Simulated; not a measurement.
# Si2Ni6, a composed functional: a self-consistent calculation at fixed positions

Program: an electronic-structure code (development build), plane waves with its own PAW datasets. The cell is a known structure type with other elements put in, at an estimated volume. It was generated, and needn't be a real material.

## Input

Lengths are in Å, energies in eV and positions fractional. Keys for the starting density, mixing and convergence are left out.

```yaml
crystal:
  lattice:
    - [2.881297, 0.0, 0.0]
    - [1.440648, -4.642477, 0.0]
    - [0.0, 0.0, -7.236143]
  atoms:
    - { symbol: Si, position: [0.744, 0.512, 0.75] }
    - { symbol: Si, position: [0.256, 0.488, 0.25] }
    - { symbol: Ni, position: [0.4262, 0.1476, 0.75] }
    - { symbol: Ni, position: [0.5738, 0.8524, 0.25] }
    - { symbol: Ni, position: [0.1345, 0.731, 0.938] }
    - { symbol: Ni, position: [0.8655, 0.269, 0.438] }
    - { symbol: Ni, position: [0.8655, 0.269, 0.062] }
    - { symbol: Ni, position: [0.1345, 0.731, 0.562] }
kpoints:
  mp_grid: { grid: [4, 2, 2], shift: [0, 0, 0] }
magnetization:
  spin_polarized: false
scf:
  occupations: { method: fermi_dirac }
hamiltonian:
  pseudopotentials: { kind: paw }
  xc:
    exchange: hjs_pbesol
    correlation: pbesol
    exx: { coeff: 0.271, omega: 0.294 }
basis:
  ecutwfc: 420
```

## Result

The hybrid ran on the mesh above. Its free energy and density were then corrected to a 6×4×3 mesh, by adding the change that a PBEsol run showed between the two meshes.

- Free energy: -36136.5481 eV per cell, -4517.0685 eV per atom (its zero depends on the PAW datasets)
- Valence electrons: 116
- k-points at the start of the run: 12
- Spin: not polarised

Electrons near each atom are the smooth valence density's integral over a sphere (radii in Å: Si 1.40, Ni 1.38). The spheres may overlap, only waves up to 11 Å⁻¹ are summed, and the values aren't ionic charges.

| Atom | Electrons |
|---|---|
| Si 1 | 4.14 |
| Si 2 | 4.14 |
| Ni 3 | 17.78 |
| Ni 4 | 17.78 |
| Ni 5 | 17.85 |
| Ni 6 | 17.85 |
| Ni 7 | 17.85 |
| Ni 8 | 17.85 |

Long-wave Fourier components of the smooth valence density, as its integral over the cell times exp(-iG·r), in electrons:

| h k l | d, Å | Re | Im |
|---|---|---|---|
| 0 1 0 | 4.643 | 6.78 | 0.00 |
| 0 1 1 | 3.907 | 1.12 | 0.00 |
| 0 1 -1 | 3.907 | -1.12 | 0.00 |
| 0 0 2 | 3.618 | 9.18 | 0.00 |
| 0 1 2 | 2.854 | -18.7 | 0.00 |
| 0 1 -2 | 2.854 | -18.7 | 0.00 |
| 1 0 0 | 2.752 | 11.2 | 0.00 |
| 1 1 0 | 2.752 | 11.2 | 0.00 |
| 1 0 1 | 2.572 | 24.5 | 0.00 |
| 1 0 -1 | 2.572 | -24.5 | 0.00 |
| 1 1 1 | 2.572 | -24.5 | 0.00 |
| 1 1 -1 | 2.572 | 24.5 | 0.00 |
| 0 2 0 | 2.321 | -51.9 | 0.00 |
| 0 2 1 | 2.210 | 26.1 | 0.00 |

This state isn't known to be the ground state.
